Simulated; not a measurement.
# Y2RuMnO6, a composed functional: a self-consistent calculation at fixed positions

Program: an electronic-structure code (development build), plane waves with its own PAW datasets. The cell is a known structure type with other elements put in, at an estimated volume. It was generated, and needn't be a real material.

## Input

Lengths are in Å, energies in eV and positions fractional. Keys for the starting density, mixing and convergence are left out.

```yaml
crystal:
  lattice:
    - [0.0, 5.237947, 0.0]
    - [5.237947, 0.0, 0.0]
    - [2.618973, 2.618973, -3.809976]
  atoms:
    - { symbol: "Y", position: [0.258, 0.758, 0.484] }
    - { symbol: "Y", position: [0.758, 0.258, 0.484] }
    - { symbol: Ru, position: [0.001, 0.001, 0.998] }
    - { symbol: Mn, position: [0.496, 0.496, 0.008] }
    - { symbol: O, position: [0.767, 0.767, 0.466] }
    - { symbol: O, position: [0.232, 0.232, 0.536] }
    - { symbol: O, position: [0.263, 0.263, 0.956] }
    - { symbol: O, position: [0.263, 0.781, 0.956] }
    - { symbol: O, position: [0.781, 0.781, 0.956] }
    - { symbol: O, position: [0.781, 0.263, 0.956] }
kpoints:
  mp_grid: { grid: [3, 3, 3], shift: [0, 0, 0] }
magnetization:
  spin_polarized: false
scf:
  occupations: { method: cold, width: 0.0438 }
hamiltonian:
  pseudopotentials: { kind: paw }
  xc: { preset: r2scan0, exx: 0.318 }
basis:
  ecutwfc: 500
```

## Result

The hybrid ran on the mesh above. Its free energy and density were then corrected to a 4×4×5 mesh, by adding the change that an r2SCAN run showed between the two meshes.

- Free energy: -20919.0283 eV per cell, -2091.9028 eV per atom (its zero depends on the PAW datasets)
- Valence electrons: 89
- k-points at the start of the run: 6
- Spin: not polarised

Electrons near each atom are the smooth valence density's integral over a sphere (radii in Å: Y 1.40, Ru 1.40, Mn 1.40, O 0.95). The spheres may overlap, only waves up to 11 Å⁻¹ are summed, and the values aren't ionic charges.

| Atom | Electrons |
|---|---|
| Y 1 | 8.60 |
| Y 2 | 8.60 |
| Ru 3 | 18.26 |
| Mn 4 | 15.52 |
| O 5 | 5.91 |
| O 6 | 5.95 |
| O 7 | 5.94 |
| O 8 | 5.94 |
| O 9 | 5.94 |
| O 10 | 5.94 |

Long-wave Fourier components of the smooth valence density, as the integral over the cell of the density times exp(-iG·r), in electrons:

| h k l | d, Å | Re | Im |
|---|---|---|---|
| 0 1 0 | 4.316 | 2.27 | -0.54 |
| 0 1 1 | 4.316 | 2.27 | 0.54 |
| 1 0 0 | 4.316 | 2.27 | -0.54 |
| 1 0 1 | 4.316 | 2.27 | 0.54 |
| 0 0 1 | 3.810 | 19.6 | 3.92 |
| 1 1 1 | 3.704 | 20.3 | 0.00 |
| 1 -1 0 | 3.704 | 20.3 | 0.00 |
| 1 1 0 | 2.656 | 18.7 | -0.53 |
| 1 1 2 | 2.656 | 18.8 | 0.53 |
| 1 -1 1 | 2.656 | 18.8 | 0.53 |
| 1 -1 -1 | 2.656 | 18.8 | -0.53 |
| 0 2 1 | 2.619 | 18.4 | 0.00 |
| 2 0 1 | 2.619 | 18.4 | 0.00 |
| 0 1 2 | 2.285 | -2.87 | 1.09 |

This state isn't known to be the ground state. Spin polarisation was switched off, and a magnetic state may lie much lower.
